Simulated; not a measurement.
# O2AgCo, PBE: a self-consistent calculation at fixed positions

Program: an electronic-structure code (development build), plane waves with its own PAW datasets. The cell is a known structure type with other elements put in, at an estimated volume. It was generated, and needn't be a real material.

## Input

Lengths are in Å, energies in eV and positions fractional. Keys for the starting density, mixing and convergence are left out.

```yaml
crystal:
  lattice:
    - [1.44441712, 2.50180306, 0.0]
    - [-1.44441712, 2.50180306, 0.0]
    - [0.0, -1.66786541, 5.96528523]
  atoms:
    - { symbol: O, position: [0.125, 0.125, 0.375] }
    - { symbol: O, position: [0.875, 0.875, 0.625] }
    - { symbol: Ag, position: [0.0, 0.0, 0.0] }
    - { symbol: Co, position: [0.5, 0.5, 0.5] }
kpoints:
  mp_grid: { grid: [7, 7, 3], shift: [0.5, 0.5, 0.0] }
magnetization:
  spin_polarized: false
scf:
  occupations: { method: fermi_dirac, width: 0.0134 }
  lower_state_search: "off"
hamiltonian:
  pseudopotentials: { kind: paw }
  xc: pbe
basis:
  ecutwfc: 420
```

## Result

- Free energy: -13848.8924 eV per cell, -3462.2231 eV per atom (its zero depends on the PAW datasets)
- Energy extrapolated to zero smearing: -13848.8923 eV per cell
- Valence electrons: 48
- k-points at the start of the run: 44
- Spin: not polarised

Electrons near each atom are the smooth valence density's integral over a sphere (radii in Å: O 0.95, Ag 1.40, Co 1.39). The spheres may overlap, only waves up to 11 Å⁻¹ are summed, and the values aren't ionic charges.

| Atom | Electrons |
|---|---|
| O 1 | 5.78 |
| O 2 | 5.78 |
| Ag 3 | 18.04 |
| Co 4 | 18.86 |

Long-wave Fourier components of the smooth valence density, as its integral over the cell times exp(-iG·r), in electrons:

| h k l | d, Å | Re | Im |
|---|---|---|---|
| 0 0 1 | 5.965 | -6.44 | 0.00 |
| 0 0 2 | 2.983 | 25.0 | 0.00 |
| 0 1 0 | 2.478 | 4.88 | 0.00 |
| 1 0 0 | 2.478 | 4.88 | 0.00 |
| 1 1 -1 | 2.478 | 4.88 | 0.00 |
| 0 1 -1 | 2.409 | 21.5 | 0.00 |
| 1 0 -1 | 2.409 | 21.5 | 0.00 |
| 1 1 0 | 2.409 | 21.5 | 0.00 |
| 1 1 -2 | 2.184 | 12.9 | 0.00 |
| 0 1 1 | 2.184 | 12.9 | 0.00 |
| 1 0 1 | 2.184 | 12.9 | 0.00 |
| 0 1 -2 | 2.050 | -5.49 | 0.00 |
| 1 0 -2 | 2.050 | -5.49 | 0.00 |
| 1 1 1 | 2.050 | -5.49 | 0.00 |

This state isn't known to be the ground state.
